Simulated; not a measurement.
# F3Mo, PBE: a self-consistent calculation at fixed positions

Program: an electronic-structure code (development build), plane waves with its own PAW datasets. The cell is strained, with displaced atoms. It was generated, and needn't be a real material.

## Input

Lengths are in Å, energies in eV and positions fractional. Keys for the starting density, mixing and convergence are left out.

```yaml
crystal:
  lattice:
    - [3.89092, 0.000666, 0.004105]
    - [0.000666, 3.867471, 0.026101]
    - [0.004105, 0.026101, 3.901719]
  atoms:
    - { symbol: F, position: [0.493204, 0.98761, 0.999358] }
    - { symbol: F, position: [0.993311, 0.49389, 0.995515] }
    - { symbol: F, position: [0.986382, 0.0123, 0.506373] }
    - { symbol: Mo, position: [0.013963, 0.008875, 0.004918] }
kpoints:
  mp_grid: { grid: [5, 5, 5], shift: [0.5, 0.5, 0.0] }
magnetization:
  spin_polarized: false
scf:
  occupations: { method: fermi_dirac }
  lower_state_search: "off"
hamiltonian:
  pseudopotentials: { kind: paw }
  xc: pbe
basis:
  ecutwfc: 420
```

## Result

- Free energy: -7380.3279 eV per cell, -1845.0820 eV per atom (its zero depends on the PAW datasets)
- Energy extrapolated to zero smearing: -7380.2616 eV per cell
- Valence electrons: 35
- k-points at the start of the run: 63
- Spin: not polarised

Electrons near each atom are the smooth valence density's integral over a sphere (radii in Å: F 0.96, Mo 1.40). The spheres may overlap, only waves up to 11 Å⁻¹ are summed, and the values aren't ionic charges.

| Atom | Electrons |
|---|---|
| F 1 | 6.82 |
| F 2 | 6.83 |
| F 3 | 6.81 |
| Mo 4 | 13.57 |

Long-wave Fourier components of the smooth valence density, as the integral over the cell of the density times exp(-iG·r), in electrons:

| h k l | d, Å | Re | Im |
|---|---|---|---|
| 0 0 1 | 3.901 | 15.5 | 0.15 |
| 1 0 0 | 3.891 | 15.5 | -0.31 |
| 0 1 0 | 3.867 | 15.4 | -0.75 |
| 0 1 1 | 2.765 | 1.86 | 0.07 |
| 1 0 1 | 2.758 | 1.79 | -0.96 |
| 1 0 -1 | 2.752 | 1.86 | -1.19 |
| 1 1 0 | 2.743 | 1.80 | -2.01 |
| 1 -1 0 | 2.742 | 1.76 | 0.78 |
| 0 1 -1 | 2.728 | 1.78 | 0.34 |
| 1 1 1 | 2.256 | -7.99 | -1.86 |
| 1 -1 -1 | 2.252 | -7.86 | -0.62 |
| 1 -1 1 | 2.235 | -7.90 | -0.89 |
| 1 1 -1 | 2.232 | -7.92 | -1.58 |
| 0 0 2 | 1.951 | 15.8 | -0.33 |

This state isn't known to be the ground state.
